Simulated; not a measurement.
# SrGa2As2, r2SCAN: a self-consistent calculation at fixed positions

Program: an electronic-structure code (development build), plane waves with its own PAW datasets. The cell is a known structure type with other elements put in, at an estimated volume. It was generated, and needn't be a real material.

## Input

Lengths are in Å, energies in eV and positions fractional. Keys for the starting density, mixing and convergence are left out.

```yaml
crystal:
  lattice:
    - [2.034092, 3.523151, 0.0]
    - [-2.034092, 3.523151, 0.0]
    - [0.0, -2.348767, 8.620865]
  atoms:
    - { symbol: Sr, position: [0.0, 0.0, 0.0] }
    - { symbol: Ga, position: [0.2086, 0.2086, 0.6258] }
    - { symbol: Ga, position: [0.7914, 0.7914, 0.3742] }
    - { symbol: As, position: [0.40736, 0.40736, 0.22208] }
    - { symbol: As, position: [0.59264, 0.59264, 0.77792] }
kpoints:
  mp_grid: { grid: [5, 5, 2], shift: [0.0, 0.0, 0.0] }
magnetization:
  spin_polarized: false
scf:
  occupations: { method: fermi_dirac, width: 0.0192 }
  lower_state_search: "off"
hamiltonian:
  pseudopotentials: { kind: paw }
  xc: r2scan
basis:
  ecutwfc: 500
```

## Result

- Free energy: -20867.0366 eV per cell, -4173.4073 eV per atom (its zero depends on the PAW datasets)
- Energy extrapolated to zero smearing: -20867.0328 eV per cell
- Valence electrons: 66
- k-points at the start of the run: 18
- Spin: not polarised

Electrons near each atom are the smooth valence density's integral over a sphere (radii in Å: Sr 1.40, Ga 1.40, As 1.40). The spheres may overlap, only waves up to 11 Å⁻¹ are summed, and the values aren't ionic charges.

| Atom | Electrons |
|---|---|
| Sr 1 | 8.11 |
| Ga 2 | 11.75 |
| Ga 3 | 11.75 |
| As 4 | 14.12 |
| As 5 | 14.12 |

Long-wave Fourier components of the smooth valence density, as the integral over the cell of the density times exp(-iG·r), in electrons:

| h k l | d, Å | Re | Im |
|---|---|---|---|
| 0 0 1 | 8.621 | -3.50 | 0.00 |
| 0 0 2 | 4.310 | -16.6 | 0.00 |
| 1 0 0 | 3.491 | -8.07 | 0.00 |
| 0 1 0 | 3.491 | -8.07 | 0.00 |
| 1 1 -1 | 3.491 | -8.07 | 0.00 |
| 1 0 -1 | 3.399 | -2.78 | 0.00 |
| 0 1 -1 | 3.399 | -2.78 | 0.00 |
| 1 1 0 | 3.399 | -2.77 | 0.00 |
| 1 0 1 | 3.094 | -0.12 | 0.00 |
| 0 1 1 | 3.094 | -0.12 | 0.00 |
| 1 1 -2 | 3.094 | -0.11 | 0.00 |
| 1 0 -2 | 2.912 | 40.9 | 0.00 |
| 0 1 -2 | 2.912 | 40.9 | 0.00 |
| 1 1 1 | 2.912 | 40.9 | 0.00 |

This state isn't known to be the ground state.
